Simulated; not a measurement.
# Cs2Hg2S8, r2SCAN: a self-consistent calculation at fixed positions

Program: an electronic-structure code (development build), plane waves with its own PAW datasets. The cell is a known structure type with other elements put in, at an estimated volume. It was generated, and needn't be a real material.

## Input

Lengths are in Å, energies in eV and positions fractional. Keys for the starting density, mixing and convergence are left out.

```yaml
crystal:
  lattice:
    - [5.644982, 0.0, 0.0]
    - [-2.615882, 7.053864, 0.0]
    - [-1.151681, -3.069889, 8.930869]
  atoms:
    - { symbol: Cs, position: [0.37517, 0.64348, 0.25853] }
    - { symbol: Cs, position: [0.62483, 0.35652, 0.74147] }
    - { symbol: Hg, position: [0.2537, 0.0084, 0.0099] }
    - { symbol: Hg, position: [0.7463, 0.9916, 0.9901] }
    - { symbol: S, position: [0.0118, 0.0825, 0.8176] }
    - { symbol: S, position: [0.9882, 0.9175, 0.1824] }
    - { symbol: S, position: [0.6742, 0.2811, 0.1364] }
    - { symbol: S, position: [0.3258, 0.7189, 0.8636] }
    - { symbol: S, position: [0.0858, 0.186, 0.3682] }
    - { symbol: S, position: [0.9142, 0.814, 0.6318] }
    - { symbol: S, position: [0.7403, 0.2422, 0.3517] }
    - { symbol: S, position: [0.2597, 0.7578, 0.6483] }
kpoints:
  mp_grid: { grid: [4, 3, 2], shift: [0.5, 0.0, 0.0] }
magnetization:
  spin_polarized: false
scf:
  occupations: { method: fermi_dirac }
  lower_state_search: "off"
hamiltonian:
  pseudopotentials: { kind: paw }
  xc: r2scan
basis:
  ecutwfc: 500
```

## Result

- Free energy: -46275.5549 eV per cell, -3856.2962 eV per atom (its zero depends on the PAW datasets)
- Energy extrapolated to zero smearing: -46275.4476 eV per cell
- Valence electrons: 106
- k-points at the start of the run: 12
- Spin: not polarised

Electrons near each atom are the smooth valence density's integral over a sphere (radii in Å: Cs 1.40, Hg 1.40, S 1.32). The spheres may overlap, only waves up to 11 Å⁻¹ are summed, and the values aren't ionic charges.

| Atom | Electrons |
|---|---|
| Cs 1 | 6.67 |
| Cs 2 | 6.67 |
| Hg 3 | 18.91 |
| Hg 4 | 18.91 |
| S 5 | 5.49 |
| S 6 | 5.49 |
| S 7 | 5.48 |
| S 8 | 5.48 |
| S 9 | 5.39 |
| S 10 | 5.39 |
| S 11 | 5.40 |
| S 12 | 5.40 |

Long-wave Fourier components of the smooth valence density, as its integral over the cell times exp(-iG·r), in electrons:

| h k l | d, Å | Re | Im |
|---|---|---|---|
| 0 0 1 | 8.931 | 34.4 | 0.00 |
| 0 1 0 | 6.671 | 38.5 | 0.00 |
| 0 1 -1 | 6.442 | 42.5 | 0.00 |
| 1 -1 0 | 5.186 | -0.98 | 0.00 |
| 1 0 0 | 5.146 | 3.00 | 0.00 |
| 1 0 -1 | 4.992 | -4.35 | 0.00 |
| 0 1 1 | 4.666 | 25.6 | 0.00 |
| 1 -1 1 | 4.519 | 4.95 | 0.00 |
| 0 0 2 | 4.465 | 11.5 | 0.00 |
| 1 -1 -1 | 4.452 | -4.38 | 0.00 |
| 0 1 -2 | 4.437 | 23.6 | 0.00 |
| 1 0 1 | 4.066 | -3.40 | 0.00 |
| 1 0 -2 | 3.847 | 0.33 | 0.00 |
| 1 1 -1 | 3.658 | 2.77 | 0.00 |

This state isn't known to be the ground state.
